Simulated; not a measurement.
# Sb4Ag2Nd2, PBE: a self-consistent calculation at fixed positions

Program: an electronic-structure code (development build), plane waves with its own PAW datasets. The cell is a known structure type with other elements put in, then strained and with its atoms displaced. It was generated, and needn't be a real material.

## Input

Lengths are in Å, energies in eV and positions fractional. Keys for the starting density, mixing and convergence are left out.

```yaml
crystal:
  lattice:
    - [4.198436, -0.015064, -0.0125]
    - [-0.015213, 4.222427, -0.007547]
    - [-0.032717, -0.019561, 11.029911]
  atoms:
    - { symbol: Sb, position: [0.221685, 0.335528, 0.184829], spin: 0.0 }
    - { symbol: Sb, position: [0.725832, 0.764479, 0.832684], spin: 0.0 }
    - { symbol: Ag, position: [0.248201, 0.73978, 0.974981], spin: 0.0 }
    - { symbol: Ag, position: [0.757831, 0.205634, 0.979473], spin: 0.0 }
    - { symbol: Nd, position: [0.247458, 0.27098, 0.750109], spin: 3.0 }
    - { symbol: Nd, position: [0.774529, 0.66895, 0.299992], spin: -3.0 }
    - { symbol: Sb, position: [0.26372, 0.719434, 0.484703], spin: 0.0 }
    - { symbol: Sb, position: [0.780393, 0.311206, 0.50168], spin: 0.0 }
kpoints:
  mp_grid: { grid: [4, 4, 2], shift: [0.0, 0.0, 0.5] }
magnetization:
  spin_polarized: true
scf:
  occupations: { method: fermi_dirac }
hamiltonian:
  pseudopotentials: { kind: paw }
  xc: pbe
basis:
  ecutwfc: 420
```

## Result

- Free energy: -55782.4445 eV per cell, -6972.8056 eV per atom (its zero depends on the PAW datasets)
- Energy extrapolated to zero smearing: -55782.3370 eV per cell
- Valence electrons: 126
- k-points at the start of the run: 16
- Spin: collinear
- Total spin moment of the cell: about 0.1 μB

Electrons near each atom are the smooth valence density's integral over a sphere (radii in Å: Sb 1.40, Ag 1.40, Nd 1.40). The spheres may overlap, only waves up to 11 Å⁻¹ are summed, and the values aren't ionic charges. The spin moments are the program's own, from other spheres that don't overlap.

| Atom | Electrons | Spin moment, μB |
|---|---|---|
| Sb 1 | 13.25 | 0.02 |
| Sb 2 | 13.50 | -0.02 |
| Ag 3 | 18.23 | -0.01 |
| Ag 4 | 18.20 | -0.01 |
| Nd 5 | 11.60 | 3.23 |
| Nd 6 | 11.87 | -3.06 |
| Sb 7 | 13.33 | -0.01 |
| Sb 8 | 13.35 | -0.01 |

Long-wave Fourier components of the smooth valence density, as its integral over the cell times exp(-iG·r), in electrons:

| h k l | d, Å | Re | Im |
|---|---|---|---|
| 0 0 1 | 11.030 | 16.6 | 3.93 |
| 0 0 2 | 5.515 | 22.1 | 19.6 |
| 0 1 0 | 4.222 | -13.6 | 1.65 |
| 1 0 0 | 4.198 | 3.94 | -0.16 |
| 0 1 -1 | 3.948 | 10.2 | -10.3 |
| 0 1 1 | 3.938 | 7.42 | 8.61 |
| 1 0 -1 | 3.932 | 2.19 | 2.61 |
| 1 0 1 | 3.916 | -3.63 | -5.58 |
| 0 0 3 | 3.677 | -7.57 | 9.27 |
| 0 1 -2 | 3.358 | 25.4 | 0.99 |
| 1 0 -2 | 3.350 | 17.1 | 5.21 |
| 0 1 2 | 3.347 | -16.8 | 6.13 |
| 1 0 2 | 3.331 | -16.4 | 1.56 |
| 1 -1 0 | 2.988 | -15.0 | 10.3 |

This state isn't known to be the ground state. An open f shell has many self-consistent states, and a run often ends in a higher one.
